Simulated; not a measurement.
# SmNi2Si2, PBE +U with spin-orbit coupling: a self-consistent calculation at fixed positions

Program: an electronic-structure code (development build), plane waves with its own PAW datasets. The cell matches entry 1537817 of the Crystallography Open Database, at 0.974 times its volume per atom.

## Input

Lengths are in Å, energies in eV and positions fractional. Keys for the starting density, mixing and convergence are left out.

```yaml
crystal:
  lattice:
    - [0.0, 3.961431, 0.0]
    - [3.961431, 0.0, 0.0]
    - [1.980715, 1.980715, -4.745887]
  atoms:
    - { symbol: Sm, position: [0.0, 0.0, 0.0] }
    - { symbol: Ni, position: [0.75, 0.25, 0.5] }
    - { symbol: Ni, position: [0.25, 0.75, 0.5] }
    - { symbol: Si, position: [0.368, 0.368, 0.264] }
    - { symbol: Si, position: [0.632, 0.632, 0.736] }
kpoints:
  mp_grid: { grid: [5, 5, 4], shift: [0.5, 0.5, 0.0] }
magnetization:
  noncollinear: true
  spin_orbit: true
scf:
  occupations: { method: gaussian, width: 0.2535 }
hamiltonian:
  pseudopotentials: { kind: paw_fr }
  xc: pbe
  hubbard:
    projectors: all-electron-ortho-atomic
    sites: [{ species: Ni, l: d, u_eff: 4.27 }]
basis:
  ecutwfc: 420
```

## Result

- Free energy: -21200.9632 eV per cell, -4240.1926 eV per atom (its zero depends on the PAW datasets)
- Energy extrapolated to zero smearing: -21200.7571 eV per cell
- Valence electrons: 60
- k-points at the start of the run: 33
- Spin: spinor wavefunctions, with every site's spin moment under 0.01 μB

Electrons near each atom are the smooth valence density's integral over a sphere (radii in Å: Sm 1.40, Ni 1.38, Si 1.40). The spheres may overlap, only waves up to 11 Å⁻¹ are summed, and the values aren't ionic charges.

| Atom | Electrons |
|---|---|
| Sm 1 | 13.74 |
| Ni 2 | 18.15 |
| Ni 3 | 18.15 |
| Si 4 | 3.75 |
| Si 5 | 3.75 |

Eigenvalues of the Hubbard occupation matrices (spin and orbital together):

- Ni 2 3d: 0.89 0.89 0.89 0.89 0.90 0.90 0.91 0.91 0.91 0.91
- Ni 3 3d: 0.89 0.89 0.89 0.89 0.90 0.90 0.91 0.91 0.91 0.91

Long-wave Fourier components of the smooth valence density, as its integral over the cell times exp(-iG·r), in electrons:

| h k l | d, Å | Re | Im |
|---|---|---|---|
| 0 0 1 | 4.746 | -20.3 | 0.00 |
| 0 1 0 | 3.656 | 7.94 | 0.00 |
| 0 1 1 | 3.656 | 7.94 | 0.00 |
| 1 0 0 | 3.656 | 7.94 | 0.00 |
| 1 0 1 | 3.656 | 7.94 | 0.00 |
| 1 1 1 | 2.801 | -16.8 | 0.00 |
| 1 -1 0 | 2.801 | -16.8 | 0.00 |
| 0 1 2 | 2.472 | 7.74 | 0.00 |
| 0 1 -1 | 2.472 | 7.74 | 0.00 |
| 1 0 2 | 2.472 | 7.74 | 0.00 |
| 1 0 -1 | 2.472 | 7.74 | 0.00 |
| 1 1 0 | 2.412 | 30.8 | 0.00 |
| 1 1 2 | 2.412 | 30.8 | 0.00 |
| 1 -1 1 | 2.412 | 30.8 | 0.00 |

A later search on this cell and these settings reached a state 683 meV per atom lower, so the state above isn't the ground state. An open f shell has many self-consistent states, and a run often ends in a higher one.
